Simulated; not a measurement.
# PBO4, r2SCAN: a self-consistent calculation at fixed positions

Program: an electronic-structure code (development build), plane waves with its own PAW datasets. The cell is a known structure type with other elements put in, at an estimated volume, with no exact symmetry. It was generated, and needn't be a real material.

## Input

Lengths are in Å, energies in eV and positions fractional. Keys for the starting density, mixing and convergence are left out.

```yaml
crystal:
  lattice:
    - [0.0095552, 4.36018791, -0.00070853]
    - [4.33597493, 0.0095552, -0.0192513]
    - [2.1875196, 2.18541386, -3.30495751]
  atoms:
    - { symbol: P, position: [0.99047, 0.990754, 0.999419] }
    - { symbol: B, position: [0.742954, 0.255825, 0.48673] }
    - { symbol: O, position: [0.399202, 0.259633, 0.750249] }
    - { symbol: O, position: [0.725852, 0.13135, 0.265971] }
    - { symbol: O, position: [0.866899, 0.990854, 0.74937] }
    - { symbol: O, position: [0.000938, 0.6105, 0.261994] }
kpoints:
  mp_grid: { grid: [5, 5, 6], shift: [0.5, 0.0, 0.0] }
magnetization:
  spin_polarized: false
scf:
  occupations: { method: fermi_dirac }
  lower_state_search: "off"
hamiltonian:
  pseudopotentials: { kind: paw }
  xc: r2scan
basis:
  ecutwfc: 500
```

## Result

- Free energy: -3194.1009 eV per cell, -532.3501 eV per atom (its zero depends on the PAW datasets)
- Energy extrapolated to zero smearing: -3194.1009 eV per cell
- Valence electrons: 32
- k-points at the start of the run: 76
- Spin: not polarised

Electrons near each atom are the smooth valence density's integral over a sphere (radii in Å: P 1.39, B 1.15, O 0.95). The spheres may overlap, only waves up to 11 Å⁻¹ are summed, and the values aren't ionic charges.

| Atom | Electrons |
|---|---|
| P 1 | 9.62 |
| B 2 | 5.55 |
| O 3 | 6.05 |
| O 4 | 6.09 |
| O 5 | 6.11 |
| O 6 | 6.13 |

Long-wave Fourier components of the smooth valence density, as its integral over the cell times exp(-iG·r), in electrons:

| h k l | d, Å | Re | Im |
|---|---|---|---|
| 0 1 1 | 3.637 | 6.12 | 6.77 |
| 1 0 1 | 3.637 | 6.03 | -6.66 |
| 1 0 0 | 3.636 | 5.50 | 7.15 |
| 0 1 0 | 3.607 | 6.16 | -6.40 |
| 0 0 1 | 3.295 | -0.30 | -0.05 |
| 1 1 1 | 3.081 | -0.55 | 0.55 |
| 1 -1 0 | 3.068 | -0.73 | -0.78 |
| 1 1 2 | 2.258 | 0.52 | -10.6 |
| 1 -1 -1 | 2.252 | 1.78 | -10.6 |
| 1 1 0 | 2.243 | 1.02 | 11.0 |
| 1 -1 1 | 2.238 | 1.63 | 10.6 |
| 2 0 1 | 2.180 | -6.54 | 0.83 |
| 0 2 1 | 2.168 | -6.45 | 0.37 |
| 0 1 2 | 1.967 | -2.07 | 2.83 |

This state isn't known to be the ground state.
